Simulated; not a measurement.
# H4Al2Rb2, PBE: a self-consistent calculation at fixed positions

Program: an electronic-structure code (development build), plane waves with its own PAW datasets. The cell is a known structure type with other elements put in, then strained and with its atoms displaced. It was generated, and needn't be a real material.

## Input

Lengths are in Å, energies in eV and positions fractional. Keys for the starting density, mixing and convergence are left out.

```yaml
crystal:
  lattice:
    - [0.094817, 4.002333, 3.934796]
    - [3.947396, 0.036888, 3.992725]
    - [3.94324, 4.056106, 0.041045]
  atoms:
    - { symbol: H, position: [0.131667, 0.134765, 0.13295] }
    - { symbol: H, position: [0.63199, 0.113526, 0.137083] }
    - { symbol: H, position: [0.113708, 0.09817, 0.638903] }
    - { symbol: H, position: [0.12861, 0.61256, 0.118363] }
    - { symbol: Al, position: [0.993806, 0.003529, 0.996644] }
    - { symbol: Al, position: [0.243654, 0.265167, 0.239242] }
    - { symbol: Rb, position: [0.49772, 0.490679, 0.502254] }
    - { symbol: Rb, position: [0.707949, 0.74248, 0.783461] }
kpoints:
  mp_grid: { grid: [4, 4, 4], shift: [0.0, 0.0, 0.5] }
magnetization:
  spin_polarized: false
scf:
  occupations: { method: fermi_dirac, width: 0.0216 }
  lower_state_search: "off"
hamiltonian:
  pseudopotentials: { kind: paw }
  xc: pbe
total_charge: 2
basis:
  ecutwfc: 420
```

## Result

- Free energy: -7683.2818 eV per cell, -960.4102 eV per atom (its zero depends on the PAW datasets)
- Energy extrapolated to zero smearing: -7683.2794 eV per cell
- Valence electrons: 26
- k-points at the start of the run: 32
- Spin: not polarised

Electrons near each atom are the smooth valence density's integral over a sphere (radii in Å: H 0.66, Al 1.40, Rb 1.40). The spheres may overlap, only waves up to 11 Å⁻¹ are summed, and the values aren't ionic charges.

| Atom | Electrons |
|---|---|
| H 1 | 0.69 |
| H 2 | 0.71 |
| H 3 | 0.69 |
| H 4 | 0.71 |
| Al 5 | 2.16 |
| Al 6 | 2.24 |
| Rb 7 | 7.41 |
| Rb 8 | 7.41 |

Long-wave Fourier components of the smooth valence density, as its integral over the cell times exp(-iG·r), in electrons:

| h k l | d, Å | Re | Im |
|---|---|---|---|
| 1 1 1 | 4.628 | -3.10 | -3.55 |
| 0 1 0 | 4.571 | -3.80 | 3.15 |
| 0 0 1 | 4.562 | -2.07 | 3.43 |
| 1 0 0 | 4.481 | -4.91 | 3.18 |
| 1 0 1 | 4.010 | 0.07 | -0.39 |
| 1 1 0 | 3.942 | 0.30 | -1.20 |
| 0 1 1 | 3.896 | -0.21 | 1.16 |
| 1 1 2 | 2.827 | 8.38 | -0.08 |
| 0 1 -1 | 2.818 | 8.24 | 1.06 |
| 1 2 1 | 2.807 | 8.20 | 1.25 |
| 2 1 1 | 2.805 | 8.02 | 2.09 |
| 1 -1 0 | 2.763 | 7.96 | 0.79 |
| 1 0 -1 | 2.737 | 7.48 | 1.57 |
| 2 1 2 | 2.426 | -3.92 | 3.66 |

This state isn't known to be the ground state.
